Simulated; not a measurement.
# BaTiO3, PBE: a self-consistent calculation at fixed positions

Program: an electronic-structure code (development build), plane waves with its own PAW datasets. The cell is strained, with displaced atoms. It was generated, and needn't be a real material.

## Input

Lengths are in Å, energies in eV and positions fractional. Keys for the starting density, mixing and convergence are left out.

```yaml
crystal:
  lattice:
    - [4.205071, -0.076834, -0.033779]
    - [-0.076834, 4.116327, 0.012532]
    - [-0.033779, 0.012532, 4.091498]
  atoms:
    - { symbol: Ba, position: [6.3e-05, 0.011096, 0.059634] }
    - { symbol: Ti, position: [0.508749, 0.553698, 0.455082] }
    - { symbol: O, position: [0.500287, 0.420526, 0.964511] }
    - { symbol: O, position: [0.944161, 0.529527, 0.491812] }
    - { symbol: O, position: [0.498222, 0.992423, 0.419006] }
kpoints:
  mp_grid: { grid: [4, 5, 5], shift: [0.0, 0.0, 0.0] }
magnetization:
  spin_polarized: false
scf:
  occupations: { method: fermi_dirac }
  lower_state_search: "off"
hamiltonian:
  pseudopotentials: { kind: paw }
  xc: pbe
basis:
  ecutwfc: 420
```

## Result

- Free energy: -10158.5491 eV per cell, -2031.7098 eV per atom (its zero depends on the PAW datasets)
- Energy extrapolated to zero smearing: -10158.5491 eV per cell
- Valence electrons: 40
- k-points at the start of the run: 51
- Spin: not polarised

Electrons near each atom are the smooth valence density's integral over a sphere (radii in Å: Ba 1.40, Ti 1.40, O 0.95). The spheres may overlap, only waves up to 11 Å⁻¹ are summed, and the values aren't ionic charges.

| Atom | Electrons |
|---|---|
| Ba 1 | 7.46 |
| Ti 2 | 11.69 |
| O 3 | 5.62 |
| O 4 | 5.68 |
| O 5 | 5.72 |

Long-wave Fourier components of the smooth valence density, as its integral over the cell times exp(-iG·r), in electrons:

| h k l | d, Å | Re | Im |
|---|---|---|---|
| 1 0 0 | 4.202 | -8.90 | 2.31 |
| 0 1 0 | 4.114 | -7.36 | 1.25 |
| 0 0 1 | 4.091 | -7.97 | -6.07 |
| 1 -1 0 | 2.996 | 5.86 | -2.10 |
| 1 0 -1 | 2.955 | 5.07 | -3.63 |
| 0 1 1 | 2.909 | 7.26 | -7.72 |
| 1 0 1 | 2.908 | 5.29 | -0.17 |
| 0 1 -1 | 2.893 | 4.78 | -3.41 |
| 1 1 0 | 2.887 | 4.74 | -1.84 |
| 1 -1 -1 | 2.435 | 5.48 | -1.82 |
| 1 -1 1 | 2.399 | 7.09 | -0.99 |
| 1 1 -1 | 2.367 | 7.95 | 4.11 |
| 1 1 1 | 2.351 | 5.43 | 5.10 |
| 2 0 0 | 2.101 | 15.2 | 1.63 |

This state isn't known to be the ground state.
